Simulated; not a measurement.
# Se8Cu4Cd2Ge2, LDA: a self-consistent calculation at fixed positions

Program: an electronic-structure code (development build), plane waves with its own PAW datasets. The cell is a known structure type with other elements put in, at an estimated volume. It was generated, and needn't be a real material.

## Input

Lengths are in Å, energies in eV and positions fractional. Keys for the starting density, mixing and convergence are left out.

```yaml
crystal:
  lattice:
    - [8.094812, 0.0, 0.0]
    - [0.0, 6.89827, 0.0]
    - [0.0, 0.0, 6.628864]
  atoms:
    - { symbol: Se, position: [0.226, 0.344, 0.359] }
    - { symbol: Se, position: [0.274, 0.656, 0.859] }
    - { symbol: Se, position: [0.774, 0.344, 0.359] }
    - { symbol: Se, position: [0.726, 0.656, 0.859] }
    - { symbol: Se, position: [0.0, 0.199, 0.838] }
    - { symbol: Se, position: [0.5, 0.801, 0.338] }
    - { symbol: Cu, position: [0.252, 0.324, 0.0] }
    - { symbol: Cu, position: [0.248, 0.676, 0.5] }
    - { symbol: Cu, position: [0.748, 0.324, 0.0] }
    - { symbol: Cu, position: [0.752, 0.676, 0.5] }
    - { symbol: Se, position: [0.0, 0.851, 0.394] }
    - { symbol: Se, position: [0.5, 0.149, 0.894] }
    - { symbol: Cd, position: [0.0, 0.848, 0.995] }
    - { symbol: Cd, position: [0.5, 0.152, 0.495] }
    - { symbol: Ge, position: [0.0, 0.179, 0.49] }
    - { symbol: Ge, position: [0.5, 0.821, 0.99] }
kpoints:
  mp_grid: { grid: [3, 3, 3], shift: [0.5, 0.5, 0.5] }
magnetization:
  spin_polarized: false
scf:
  occupations: { method: fermi_dirac, width: 0.0125 }
  lower_state_search: "off"
hamiltonian:
  pseudopotentials: { kind: paw }
  xc: lda
basis:
  ecutwfc: 420
```

## Result

- Free energy: -93960.2733 eV per cell, -5872.5171 eV per atom (its zero depends on the PAW datasets)
- Energy extrapolated to zero smearing: -93960.2733 eV per cell
- Valence electrons: 272
- k-points at the start of the run: 8
- Spin: not polarised

Electrons near each atom are the smooth valence density's integral over a sphere (radii in Å: Se 1.40, Cu 1.40, Cd 1.40, Ge 1.40). The spheres may overlap, only waves up to 11 Å⁻¹ are summed, and the values aren't ionic charges.

| Atom | Electrons |
|---|---|
| Se 1 | 15.12 |
| Se 2 | 15.12 |
| Se 3 | 15.12 |
| Se 4 | 15.12 |
| Se 5 | 15.16 |
| Se 6 | 15.16 |
| Cu 7 | 18.54 |
| Cu 8 | 18.54 |
| Cu 9 | 18.54 |
| Cu 10 | 18.54 |
| Se 11 | 15.13 |
| Se 12 | 15.13 |
| Cd 13 | 18.68 |
| Cd 14 | 18.68 |
| Ge 15 | 13.25 |
| Ge 16 | 13.25 |

Long-wave Fourier components of the smooth valence density, as its integral over the cell times exp(-iG·r), in electrons:

| h k l | d, Å | Re | Im |
|---|---|---|---|
| 0 1 0 | 6.898 | -6.09 | 0.00 |
| 1 1 0 | 5.250 | 0.00 | -3.70 |
| 1 -1 0 | 5.250 | 0.00 | 3.70 |
| 1 0 1 | 5.129 | -2.93 | -0.42 |
| 1 0 -1 | 5.129 | -2.93 | 0.42 |
| 0 1 1 | 4.780 | -1.64 | -14.3 |
| 0 1 -1 | 4.780 | 1.64 | -14.3 |
| 1 1 1 | 4.116 | 4.12 | 0.82 |
| 1 1 -1 | 4.116 | 4.12 | -0.82 |
| 1 -1 1 | 4.116 | 4.12 | 0.82 |
| 1 -1 -1 | 4.116 | 4.12 | -0.82 |
| 2 0 0 | 4.047 | -9.26 | 0.00 |
| 2 1 0 | 3.491 | 101 | 0.00 |
| 2 -1 0 | 3.491 | 101 | 0.00 |

This state isn't known to be the ground state.
